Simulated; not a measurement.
# NbF6Ge, PBE with spin-orbit coupling: a self-consistent calculation at fixed positions

Program: an electronic-structure code (development build), plane waves with its own PAW datasets. The cell is a known structure type with other elements put in, then strained and with its atoms displaced. It was generated, and needn't be a real material.

## Input

Lengths are in Å, energies in eV and positions fractional. Keys for the starting density, mixing and convergence are left out.

```yaml
crystal:
  lattice:
    - [-0.072242, 3.945095, 3.815173]
    - [3.750628, -0.010923, 3.753855]
    - [3.742987, 3.876135, -0.003281]
  atoms:
    - { symbol: Nb, position: [0.470722, 0.522579, 0.519956], spin: 1, spin_axis: [0.21273, -0.02852, -0.97669] }
    - { symbol: F, position: [0.786548, 0.208969, 0.194461] }
    - { symbol: F, position: [0.206493, 0.816572, 0.216488] }
    - { symbol: F, position: [0.21353, 0.794189, 0.793348] }
    - { symbol: F, position: [0.796969, 0.21073, 0.805613] }
    - { symbol: F, position: [0.220013, 0.182003, 0.795376] }
    - { symbol: F, position: [0.788893, 0.810086, 0.182233] }
    - { symbol: Ge, position: [0.994269, 0.003544, 0.999175] }
kpoints:
  mp_grid: { grid: [4, 4, 4], shift: [0.0, 0.5, 0.0] }
magnetization:
  noncollinear: true
  spin_orbit: true
scf:
  occupations: { method: fermi_dirac, width: 0.018 }
hamiltonian:
  pseudopotentials: { kind: paw_fr }
  xc: pbe
basis:
  ecutwfc: 420
```

## Result

- Free energy: -13690.3972 eV per cell, -1711.2997 eV per atom (its zero depends on the PAW datasets)
- Energy extrapolated to zero smearing: -13690.3972 eV per cell
- Valence electrons: 69
- k-points at the start of the run: 64
- Spin: spinor wavefunctions
- Total spin moment of the cell: about (1.1, -1.4, -2.4) μB

Electrons near each atom are the smooth valence density's integral over a sphere (radii in Å: Nb 1.40, F 0.96, Ge 1.40). The spheres may overlap, only waves up to 11 Å⁻¹ are summed, and the values aren't ionic charges. The spin moments are the program's own, under a smooth weight round each atom that overlaps its neighbours', so an atom can show some of a neighbour's spin and they needn't add up to the total.

| Atom | Electrons | Spin moment (x, y, z), μB |
|---|---|---|
| Nb 1 | 11.18 | 0.65, -0.86, -1.51 |
| F 2 | 7.05 | 0.02, -0.03, -0.05 |
| F 3 | 6.88 | 0.04, -0.05, -0.09 |
| F 4 | 7.02 | 0.06, -0.08, -0.14 |
| F 5 | 7.03 | 0.02, -0.03, -0.05 |
| F 6 | 7.03 | 0.04, -0.05, -0.08 |
| F 7 | 7.05 | 0.03, -0.04, -0.07 |
| Ge 8 | 22.04 | 0.01, -0.01, -0.02 |

Long-wave Fourier components of the smooth valence density, as its integral over the cell times exp(-iG·r), in electrons:

| h k l | d, Å | Re | Im |
|---|---|---|---|
| 1 0 0 | 4.497 | 11.2 | -1.39 |
| 0 1 0 | 4.401 | 14.4 | 0.75 |
| 0 0 1 | 4.392 | 13.7 | 1.40 |
| 1 1 1 | 4.385 | 12.4 | 0.80 |
| 1 0 1 | 3.915 | 33.1 | 2.76 |
| 1 1 0 | 3.785 | 33.1 | -0.77 |
| 0 1 1 | 3.782 | 32.4 | -3.41 |
| 1 -1 0 | 2.748 | 7.46 | 1.31 |
| 2 1 1 | 2.742 | 7.32 | 2.68 |
| 0 1 -1 | 2.701 | 9.42 | -0.38 |
| 1 0 -1 | 2.698 | 7.51 | 3.98 |
| 1 1 2 | 2.693 | 8.16 | 1.92 |
| 1 2 1 | 2.653 | 8.17 | -4.83 |
| 2 0 1 | 2.373 | -1.65 | 0.12 |

This state isn't known to be the ground state.
